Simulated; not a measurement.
# Y2P2O8, a composed functional: a self-consistent calculation at fixed positions

Program: an electronic-structure code (development build), plane waves with its own PAW datasets. The cell is a known structure type with other elements put in, then strained and with its atoms displaced. It was generated, and needn't be a real material.

## Input

Lengths are in Å, energies in eV and positions fractional. Keys for the starting density, mixing and convergence are left out.

```yaml
crystal:
  lattice:
    - [-3.415451, 3.406648, 3.075995]
    - [3.406968, -3.456833, 3.121827]
    - [3.453821, 3.495203, -3.131151]
  atoms:
    - { symbol: "Y", position: [0.987936, 0.987417, 0.990744] }
    - { symbol: "Y", position: [0.754514, 0.26209, 0.485441] }
    - { symbol: P, position: [0.494531, 0.490305, 0.997039] }
    - { symbol: P, position: [0.223776, 0.727473, 0.503113] }
    - { symbol: O, position: [0.476766, 0.307191, 0.186812] }
    - { symbol: O, position: [0.058234, 0.378202, 0.328761] }
    - { symbol: O, position: [0.12682, 0.308137, 0.821135] }
    - { symbol: O, position: [0.0738, 0.747218, 0.686153] }
    - { symbol: O, position: [0.269094, 0.934239, 0.311914] }
    - { symbol: O, position: [0.704557, 0.542518, 0.825359] }
    - { symbol: O, position: [0.630957, 0.953985, 0.667074] }
    - { symbol: O, position: [0.688142, 0.867628, 0.170406] }
kpoints:
  mp_grid: { grid: [4, 4, 4], shift: [0.5, 0.5, 0.5] }
magnetization:
  spin_polarized: false
scf:
  occupations: { method: fermi_dirac }
  lower_state_search: "off"
hamiltonian:
  pseudopotentials: { kind: paw }
  xc: { exchange: { slater: 0.14, rpw86: 0.86 }, correlation: pbe }
basis:
  ecutwfc: 420
```

## Result

- Free energy: -13810.1885 eV per cell, -1150.8490 eV per atom (its zero depends on the PAW datasets)
- Energy extrapolated to zero smearing: -13810.1885 eV per cell
- Valence electrons: 80
- k-points at the start of the run: 32
- Spin: not polarised

Electrons near each atom are the smooth valence density's integral over a sphere (radii in Å: Y 1.40, P 1.39, O 0.95). The spheres may overlap, only waves up to 11 Å⁻¹ are summed, and the values aren't ionic charges.

| Atom | Electrons |
|---|---|
| Y 1 | 9.29 |
| Y 2 | 9.24 |
| P 3 | 6.50 |
| P 4 | 7.02 |
| O 5 | 5.76 |
| O 6 | 5.86 |
| O 7 | 5.76 |
| O 8 | 5.91 |
| O 9 | 5.67 |
| O 10 | 5.77 |
| O 11 | 5.67 |
| O 12 | 5.76 |

Long-wave Fourier components of the smooth valence density, as its integral over the cell times exp(-iG·r), in electrons:

| h k l | d, Å | Re | Im |
|---|---|---|---|
| 0 0 1 | 4.893 | 0.07 | -0.30 |
| 1 -1 0 | 4.838 | 0.09 | 0.27 |
| 0 1 -1 | 4.648 | 7.09 | 5.83 |
| 1 0 -1 | 4.605 | 4.43 | -6.08 |
| 0 1 0 | 4.593 | 4.56 | -3.56 |
| 1 0 0 | 4.574 | 5.73 | 5.02 |
| 1 -1 1 | 3.450 | 23.5 | 0.96 |
| 1 -1 -1 | 3.430 | 23.9 | -1.40 |
| 1 1 -1 | 3.099 | -0.39 | 0.55 |
| 0 1 -2 | 2.787 | -5.50 | 5.22 |
| 1 0 -2 | 2.772 | -2.85 | -3.65 |
| 1 -2 1 | 2.765 | -4.18 | -5.61 |
| 1 0 1 | 2.753 | -3.88 | 5.48 |
| 0 1 1 | 2.752 | -4.31 | -2.11 |

This state isn't known to be the ground state.
